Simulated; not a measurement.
# O8C2Cl2Sn4, r2SCAN: a self-consistent calculation at fixed positions

Program: an electronic-structure code (development build), plane waves with its own PAW datasets. The cell is a known structure type with other elements put in, then strained and with its atoms displaced. It was generated, and needn't be a real material.

## Input

Lengths are in Å, energies in eV and positions fractional. Keys for the starting density, mixing and convergence are left out.

```yaml
crystal:
  lattice:
    - [-13.274555, 0.02512, -0.024128]
    - [0.008459, -0.009577, 4.641991]
    - [-0.003827, 4.255531, 2.312234]
  atoms:
    - { symbol: O, position: [0.83426, 0.284524, 0.624231] }
    - { symbol: O, position: [0.16033, 0.908289, 0.392765] }
    - { symbol: O, position: [0.661535, 0.303187, 0.594357] }
    - { symbol: O, position: [0.337188, 0.888798, 0.403013] }
    - { symbol: O, position: [0.750161, 0.931376, 0.068672] }
    - { symbol: O, position: [0.248013, 0.018972, 0.927567] }
    - { symbol: C, position: [0.743375, 0.031696, 0.742342] }
    - { symbol: C, position: [0.257548, 0.779179, 0.283061] }
    - { symbol: Cl, position: [0.00119, 0.481778, 0.98778] }
    - { symbol: Cl, position: [0.504466, 0.501543, 0.999437] }
    - { symbol: O, position: [0.752717, 0.810274, 0.638361] }
    - { symbol: O, position: [0.248522, 0.451431, 0.332566] }
    - { symbol: Sn, position: [0.886267, 0.811074, 0.396203] }
    - { symbol: Sn, position: [0.115493, 0.190846, 0.621313] }
    - { symbol: Sn, position: [0.60805, 0.81809, 0.355485] }
    - { symbol: Sn, position: [0.388119, 0.169991, 0.643628] }
kpoints:
  mp_grid: { grid: [2, 5, 4], shift: [0.5, 0.0, 0.0] }
magnetization:
  spin_polarized: false
scf:
  occupations: { method: fermi_dirac, width: 0.0169 }
  lower_state_search: "off"
hamiltonian:
  pseudopotentials: { kind: paw }
  xc: r2scan
basis:
  ecutwfc: 500
```

## Result

- Free energy: -31366.4987 eV per cell, -1960.4062 eV per atom (its zero depends on the PAW datasets)
- Energy extrapolated to zero smearing: -31366.4933 eV per cell
- Valence electrons: 126
- k-points at the start of the run: 20
- Spin: not polarised

Electrons near each atom are the smooth valence density's integral over a sphere (radii in Å: O 0.95, C 1.06, Cl 1.28, Sn 1.40). The spheres may overlap, only waves up to 11 Å⁻¹ are summed, and the values aren't ionic charges.

| Atom | Electrons |
|---|---|
| O 1 | 5.63 |
| O 2 | 5.64 |
| O 3 | 5.65 |
| O 4 | 5.81 |
| O 5 | 5.82 |
| O 6 | 5.73 |
| C 7 | 4.80 |
| C 8 | 4.57 |
| Cl 9 | 6.13 |
| Cl 10 | 6.17 |
| O 11 | 5.94 |
| O 12 | 5.81 |
| Sn 13 | 11.98 |
| Sn 14 | 12.00 |
| Sn 15 | 11.95 |
| Sn 16 | 11.96 |

Long-wave Fourier components of the smooth valence density, as its integral over the cell times exp(-iG·r), in electrons:

| h k l | d, Å | Re | Im |
|---|---|---|---|
| 1 0 0 | 13.274 | -0.66 | -0.15 |
| 2 0 0 | 6.637 | -19.9 | -0.60 |
| 3 0 0 | 4.425 | -1.48 | 0.46 |
| 0 0 1 | 4.260 | -31.6 | 1.16 |
| 0 1 0 | 4.083 | 21.8 | 2.63 |
| 0 1 1 | 4.069 | 19.7 | 1.54 |
| 1 0 1 | 4.061 | -2.94 | 1.01 |
| 1 0 -1 | 4.052 | 0.12 | -1.49 |
| 1 -1 0 | 3.908 | 14.4 | -0.52 |
| 1 1 0 | 3.897 | -15.9 | -2.78 |
| 1 -1 -1 | 3.892 | -16.4 | 3.35 |
| 1 1 1 | 3.889 | 12.7 | 0.04 |
| 2 0 1 | 3.591 | 5.90 | -0.71 |
| 2 0 -1 | 3.579 | 11.7 | -0.74 |

This state isn't known to be the ground state.
